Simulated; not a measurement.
# Ca4Bi2, r2SCAN: a self-consistent calculation at fixed positions

Program: an electronic-structure code (development build), plane waves with its own PAW datasets. The cell matches entry 9008354 of the Crystallography Open Database, at 0.997 times its volume per atom.

## Input

Lengths are in Å, energies in eV and positions fractional. Keys for the starting density, mixing and convergence are left out.

```yaml
crystal:
  lattice:
    - [0.0, 4.714782, 0.0]
    - [4.714782, 0.0, 0.0]
    - [2.357391, 2.357391, -8.260857]
  atoms:
    - { symbol: Ca, position: [0.5, 0.0, 0.0] }
    - { symbol: Ca, position: [0.0, 0.5, 0.0] }
    - { symbol: Ca, position: [0.334, 0.334, 0.332] }
    - { symbol: Ca, position: [0.666, 0.666, 0.668] }
    - { symbol: Bi, position: [0.14, 0.14, 0.72] }
    - { symbol: Bi, position: [0.86, 0.86, 0.28] }
kpoints:
  mp_grid: { grid: [4, 4, 2], shift: [0.0, 0.0, 0.0] }
magnetization:
  spin_polarized: false
scf:
  occupations: { method: fermi_dirac }
  lower_state_search: "off"
hamiltonian:
  pseudopotentials: { kind: paw }
  xc: r2scan
basis:
  ecutwfc: 500
```

## Result

- Free energy: -32114.1801 eV per cell, -5352.3634 eV per atom (its zero depends on the PAW datasets)
- Energy extrapolated to zero smearing: -32114.1652 eV per cell
- Valence electrons: 70
- k-points at the start of the run: 14
- Spin: not polarised

Electrons near each atom are the smooth valence density's integral over a sphere (radii in Å: Ca 1.40, Bi 1.40). The spheres may overlap, only waves up to 11 Å⁻¹ are summed, and the values aren't ionic charges.

| Atom | Electrons |
|---|---|
| Ca 1 | 8.48 |
| Ca 2 | 8.48 |
| Ca 3 | 8.37 |
| Ca 4 | 8.37 |
| Bi 5 | 13.08 |
| Bi 6 | 13.08 |

Long-wave Fourier components of the smooth valence density, as its integral over the cell times exp(-iG·r), in electrons:

| h k l | d, Å | Re | Im |
|---|---|---|---|
| 0 0 1 | 8.261 | 4.09 | 0.00 |
| 0 1 0 | 4.534 | 6.77 | 0.00 |
| 0 1 1 | 4.534 | 6.77 | 0.00 |
| 1 0 0 | 4.534 | 6.77 | 0.00 |
| 1 0 1 | 4.534 | 6.77 | 0.00 |
| 0 0 2 | 4.130 | -12.8 | 0.00 |
| 0 1 2 | 3.582 | -4.06 | 0.00 |
| 0 1 -1 | 3.582 | -4.07 | 0.00 |
| 1 0 2 | 3.582 | -4.06 | 0.00 |
| 1 0 -1 | 3.582 | -4.07 | 0.00 |
| 1 1 1 | 3.334 | 17.9 | 0.00 |
| 1 -1 0 | 3.334 | 17.9 | 0.00 |
| 1 1 0 | 3.092 | -20.0 | 0.00 |
| 1 1 2 | 3.092 | -20.0 | 0.00 |

This state isn't known to be the ground state.
